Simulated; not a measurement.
# La2Co2O3Se2, PBEsol with spin-orbit coupling: a self-consistent calculation at fixed positions

Program: an electronic-structure code (development build), plane waves with its own PAW datasets. The cell is strained, with displaced atoms. It was generated, and needn't be a real material.

## Input

Lengths are in Å, energies in eV and positions fractional. Keys for the starting density, mixing and convergence are left out.

```yaml
crystal:
  lattice:
    - [0.012108, 4.136606, 0.010083]
    - [4.077888, 0.012108, 0.002753]
    - [2.038765, 2.051531, -9.356103]
  atoms:
    - { symbol: La, position: [0.687211, 0.658581, 0.632983] }
    - { symbol: La, position: [0.321464, 0.332681, 0.357708] }
    - { symbol: Co, position: [0.971852, 0.495162, 0.997531] }
    - { symbol: Co, position: [0.496891, 0.991826, 0.021539] }
    - { symbol: O, position: [0.311679, 0.756576, 0.493531] }
    - { symbol: O, position: [0.726222, 0.242153, 0.484194] }
    - { symbol: O, position: [0.497616, 0.474712, 0.016167] }
    - { symbol: Se, position: [0.085769, 0.053177, 0.812782] }
    - { symbol: Se, position: [0.904024, 0.952079, 0.177109] }
kpoints:
  mp_grid: { grid: [5, 5, 2], shift: [0.0, 0.5, 0.0] }
magnetization:
  noncollinear: true
  spin_orbit: true
scf:
  occupations: { method: fermi_dirac, width: 0.0395 }
hamiltonian:
  pseudopotentials: { kind: paw_fr }
  xc: pbesol
total_charge: 1
basis:
  ecutwfc: 420
```

## Result

- Free energy: -35069.3996 eV per cell, -3896.6000 eV per atom (its zero depends on the PAW datasets)
- Energy extrapolated to zero smearing: -35069.3753 eV per cell
- Valence electrons: 105
- k-points at the start of the run: 26
- Spin: spinor wavefunctions, with every site's spin moment under 0.01 μB

Electrons near each atom are the smooth valence density's integral over a sphere (radii in Å: La 1.40, Co 1.39, O 0.95, Se 1.40). The spheres may overlap, only waves up to 11 Å⁻¹ are summed, and the values aren't ionic charges.

| Atom | Electrons |
|---|---|
| La 1 | 8.14 |
| La 2 | 8.20 |
| Co 3 | 16.48 |
| Co 4 | 16.48 |
| O 5 | 5.64 |
| O 6 | 5.62 |
| O 7 | 5.52 |
| Se 8 | 14.87 |
| Se 9 | 14.96 |

Long-wave Fourier components of the smooth valence density, as its integral over the cell times exp(-iG·r), in electrons:

| h k l | d, Å | Re | Im |
|---|---|---|---|
| 0 0 1 | 9.362 | 26.7 | -3.33 |
| 0 0 2 | 4.681 | 25.2 | -4.24 |
| 1 0 0 | 4.043 | 8.40 | 3.28 |
| 1 0 1 | 4.035 | 14.0 | 6.01 |
| 0 1 0 | 3.986 | 13.3 | -1.11 |
| 0 1 1 | 3.983 | 7.56 | -2.08 |
| 1 0 -1 | 3.456 | 3.73 | -1.48 |
| 1 0 2 | 3.440 | -1.58 | 6.87 |
| 0 1 -1 | 3.416 | 7.30 | 0.89 |
| 0 1 2 | 3.412 | -4.11 | -2.99 |
| 0 0 3 | 3.121 | 5.58 | -9.17 |
| 1 1 1 | 2.913 | -0.29 | -0.03 |
| 1 -1 0 | 2.896 | -0.83 | -0.36 |
| 1 1 0 | 2.785 | -2.56 | -3.35 |

A later search on this cell and these settings reached a lower state, so the state above isn't the ground state.
